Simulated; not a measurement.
# FeSi2, PBE: a self-consistent calculation at fixed positions

Program: an electronic-structure code (development build), plane waves with its own PAW datasets. The cell is strained, with displaced atoms. It was generated, and needn't be a real material.

## Input

Lengths are in Å, energies in eV and positions fractional. Keys for the starting density, mixing and convergence are left out.

```yaml
crystal:
  lattice:
    - [2.599273, -0.060092, -0.007796]
    - [-0.060092, 2.712789, -0.026963]
    - [-0.014884, -0.051475, 5.064677]
  atoms:
    - { symbol: Fe, position: [0.479445, 0.502934, 0.986275] }
    - { symbol: Si, position: [0.027826, 0.021974, 0.276125] }
    - { symbol: Si, position: [0.001541, 0.968298, 0.718171] }
kpoints:
  mp_grid: { grid: [7, 7, 4], shift: [0.5, 0.0, 0.5] }
magnetization:
  spin_polarized: false
scf:
  occupations: { method: fermi_dirac }
  lower_state_search: "off"
hamiltonian:
  pseudopotentials: { kind: paw }
  xc: pbe
basis:
  ecutwfc: 420
```

## Result

- Free energy: -5753.0502 eV per cell, -1917.6834 eV per atom (its zero depends on the PAW datasets)
- Energy extrapolated to zero smearing: -5753.0349 eV per cell
- Valence electrons: 24
- k-points at the start of the run: 98
- Spin: not polarised

Electrons near each atom are the smooth valence density's integral over a sphere (radii in Å: Fe 1.40, Si 1.40). The spheres may overlap, only waves up to 11 Å⁻¹ are summed, and the values aren't ionic charges.

| Atom | Electrons |
|---|---|
| Fe 1 | 16.81 |
| Si 2 | 3.93 |
| Si 3 | 4.07 |

Long-wave Fourier components of the smooth valence density, as its integral over the cell times exp(-iG·r), in electrons:

| h k l | d, Å | Re | Im |
|---|---|---|---|
| 0 0 1 | 5.064 | 13.1 | 1.21 |
| 0 1 0 | 2.710 | -9.31 | 0.26 |
| 1 0 0 | 2.597 | -9.13 | -1.51 |
| 0 0 2 | 2.532 | 9.09 | 1.75 |
| 0 1 -1 | 2.410 | -9.92 | 1.04 |
| 0 1 1 | 2.370 | -10.1 | -0.68 |
| 1 0 -1 | 2.317 | -9.69 | -0.42 |
| 1 0 1 | 2.305 | -9.53 | -2.05 |
| 1 -1 0 | 1.919 | 7.99 | 1.18 |
| 0 1 -2 | 1.869 | -7.39 | 1.46 |
| 1 1 0 | 1.834 | 7.49 | 0.85 |
| 0 1 2 | 1.832 | -7.30 | -1.15 |
| 1 0 -2 | 1.819 | -7.23 | 0.30 |
| 1 0 2 | 1.807 | -6.87 | -2.21 |

This state isn't known to be the ground state.
